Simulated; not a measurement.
# Cl2B2N2H10, PBE: a self-consistent calculation at fixed positions

Program: an electronic-structure code (development build), plane waves with its own PAW datasets. The cell is strained, with displaced atoms. It was generated, and needn't be a real material.

## Input

Lengths are in Å, energies in eV and positions fractional. Keys for the starting density, mixing and convergence are left out.

```yaml
crystal:
  lattice:
    - [3.30768, 2.944286, 0.011695]
    - [3.271301, -2.903117, 0.056179]
    - [-0.083958, 0.062271, -8.185127]
  atoms:
    - { symbol: Cl, position: [0.650836, 0.344744, 0.159828] }
    - { symbol: Cl, position: [0.348676, 0.6799, 0.660423] }
    - { symbol: B, position: [0.847844, 0.139635, 0.970586] }
    - { symbol: B, position: [0.156469, 0.859597, 0.47509] }
    - { symbol: "N", position: [0.092339, 0.893046, 0.050003] }
    - { symbol: "N", position: [0.901779, 0.101175, 0.552712] }
    - { symbol: H, position: [0.954065, 0.332127, 0.916804] }
    - { symbol: H, position: [0.022998, 0.677329, 0.408255] }
    - { symbol: H, position: [0.685243, 0.030047, 0.898192] }
    - { symbol: H, position: [0.305868, 0.97084, 0.418632] }
    - { symbol: H, position: [0.218355, 0.776462, 0.949045] }
    - { symbol: H, position: [0.787791, 0.204468, 0.454939] }
    - { symbol: H, position: [0.016697, 0.760603, 0.122691] }
    - { symbol: H, position: [0.987847, 0.266196, 0.624545] }
    - { symbol: H, position: [0.25494, 0.983084, 0.116658] }
    - { symbol: H, position: [0.731403, 0.032382, 0.625047] }
kpoints:
  mp_grid: { grid: [4, 4, 3], shift: [0.5, 0.0, 0.0] }
magnetization:
  spin_polarized: false
scf:
  occupations: { method: gaussian, width: 0.2288 }
hamiltonian:
  pseudopotentials: { kind: paw }
  xc: pbe
basis:
  ecutwfc: 420
```

## Result

- Free energy: -3403.3779 eV per cell, -212.7111 eV per atom (its zero depends on the PAW datasets)
- Energy extrapolated to zero smearing: -3403.3779 eV per cell
- Valence electrons: 40
- k-points at the start of the run: 24
- Spin: not polarised

Electrons near each atom are the smooth valence density's integral over a sphere (radii in Å: Cl 1.28, B 1.15, N 1.02, H 0.66). The spheres may overlap, only waves up to 11 Å⁻¹ are summed, and the values aren't ionic charges.

| Atom | Electrons |
|---|---|
| Cl 1 | 6.30 |
| Cl 2 | 6.33 |
| B 3 | 3.84 |
| B 4 | 3.96 |
| N 5 | 5.65 |
| N 6 | 5.58 |
| H 7 | 0.88 |
| H 8 | 0.83 |
| H 9 | 0.91 |
| H 10 | 1.00 |
| H 11 | 0.83 |
| H 12 | 0.93 |
| H 13 | 1.13 |
| H 14 | 0.94 |
| H 15 | 0.97 |
| H 16 | 0.91 |

Long-wave Fourier components of the smooth valence density, as its integral over the cell times exp(-iG·r), in electrons:

| h k l | d, Å | Re | Im |
|---|---|---|---|
| 0 0 1 | 8.183 | 0.02 | 0.28 |
| 1 0 0 | 4.398 | 5.96 | 0.16 |
| 0 1 0 | 4.343 | 6.76 | 0.47 |
| 0 0 2 | 4.091 | 8.68 | -11.3 |
| 1 0 -1 | 3.877 | -2.62 | 2.22 |
| 0 1 -1 | 3.876 | 2.63 | -2.42 |
| 1 0 1 | 3.870 | 2.85 | 2.08 |
| 0 1 1 | 3.797 | -3.51 | -1.07 |
| 1 1 0 | 3.289 | 18.8 | -0.35 |
| 1 1 -1 | 3.074 | -0.55 | 0.99 |
| 1 1 1 | 3.030 | 0.79 | 1.00 |
| 0 1 -2 | 3.016 | 7.83 | -0.36 |
| 1 0 -2 | 2.999 | 8.41 | -0.94 |
| 1 0 2 | 2.992 | 8.29 | 0.67 |

This state isn't known to be the ground state.
